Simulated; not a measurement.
# Re2O4Br2Sr2, r2SCAN: a self-consistent calculation at fixed positions

Program: an electronic-structure code (development build), plane waves with its own PAW datasets. The cell is a known structure type with other elements put in, at an estimated volume. It was generated, and needn't be a real material.

## Input

Lengths are in Å, energies in eV and positions fractional. Keys for the starting density, mixing and convergence are left out.

```yaml
crystal:
  lattice:
    - [5.50530146, 0.0, 0.0]
    - [2.75265073, -6.12068193, 0.0]
    - [0.0, 0.0, -5.38923164]
  atoms:
    - { symbol: Re, position: [0.0796, 0.8408, 0.75] }
    - { symbol: Re, position: [0.9204, 0.1592, 0.25] }
    - { symbol: O, position: [0.247, 0.0, 0.0] }
    - { symbol: O, position: [0.753, 0.0, 0.5] }
    - { symbol: O, position: [0.753, 0.0, 0.0] }
    - { symbol: O, position: [0.247, 0.0, 0.5] }
    - { symbol: Br, position: [0.7456, 0.5088, 0.75] }
    - { symbol: Br, position: [0.2544, 0.4912, 0.25] }
    - { symbol: Sr, position: [0.3943, 0.2114, 0.75] }
    - { symbol: Sr, position: [0.6057, 0.7886, 0.25] }
kpoints:
  mp_grid: { grid: [4, 3, 4], shift: [0.5, 0.0, 0.5] }
magnetization:
  spin_polarized: false
scf:
  occupations: { method: gaussian, width: 0.0186 }
  lower_state_search: "off"
hamiltonian:
  pseudopotentials: { kind: paw }
  xc: r2scan
basis:
  ecutwfc: 500
```

## Result

- Free energy: -36733.5467 eV per cell, -3673.3547 eV per atom (its zero depends on the PAW datasets)
- Energy extrapolated to zero smearing: -36733.5467 eV per cell
- Valence electrons: 88
- k-points at the start of the run: 12
- Spin: not polarised

Electrons near each atom are the smooth valence density's integral over a sphere (radii in Å: Re 1.40, O 0.95, Br 1.40, Sr 1.40). The spheres may overlap, only waves up to 11 Å⁻¹ are summed, and the values aren't ionic charges.

| Atom | Electrons |
|---|---|
| Re 1 | 13.32 |
| Re 2 | 13.32 |
| O 3 | 5.69 |
| O 4 | 5.69 |
| O 5 | 5.69 |
| O 6 | 5.69 |
| Br 7 | 6.11 |
| Br 8 | 6.11 |
| Sr 9 | 8.24 |
| Sr 10 | 8.24 |

Long-wave Fourier components of the smooth valence density, as its integral over the cell times exp(-iG·r), in electrons:

| h k l | d, Å | Re | Im |
|---|---|---|---|
| 0 1 0 | 6.121 | 28.8 | 0.00 |
| 1 0 0 | 5.021 | 9.34 | 0.00 |
| 1 1 0 | 5.021 | 9.34 | 0.00 |
| 0 1 1 | 4.045 | -5.78 | 0.00 |
| 0 1 -1 | 4.045 | 5.78 | 0.00 |
| 1 0 1 | 3.674 | 8.68 | 0.00 |
| 1 0 -1 | 3.674 | -8.68 | 0.00 |
| 1 1 1 | 3.674 | -8.68 | 0.00 |
| 1 1 -1 | 3.674 | 8.68 | 0.00 |
| 1 2 0 | 3.278 | 6.41 | 0.00 |
| 1 -1 0 | 3.278 | 6.41 | 0.00 |
| 0 2 0 | 3.060 | 9.11 | 0.00 |
| 1 2 1 | 2.801 | -27.8 | 0.00 |
| 1 2 -1 | 2.801 | 27.8 | 0.00 |

This state isn't known to be the ground state.
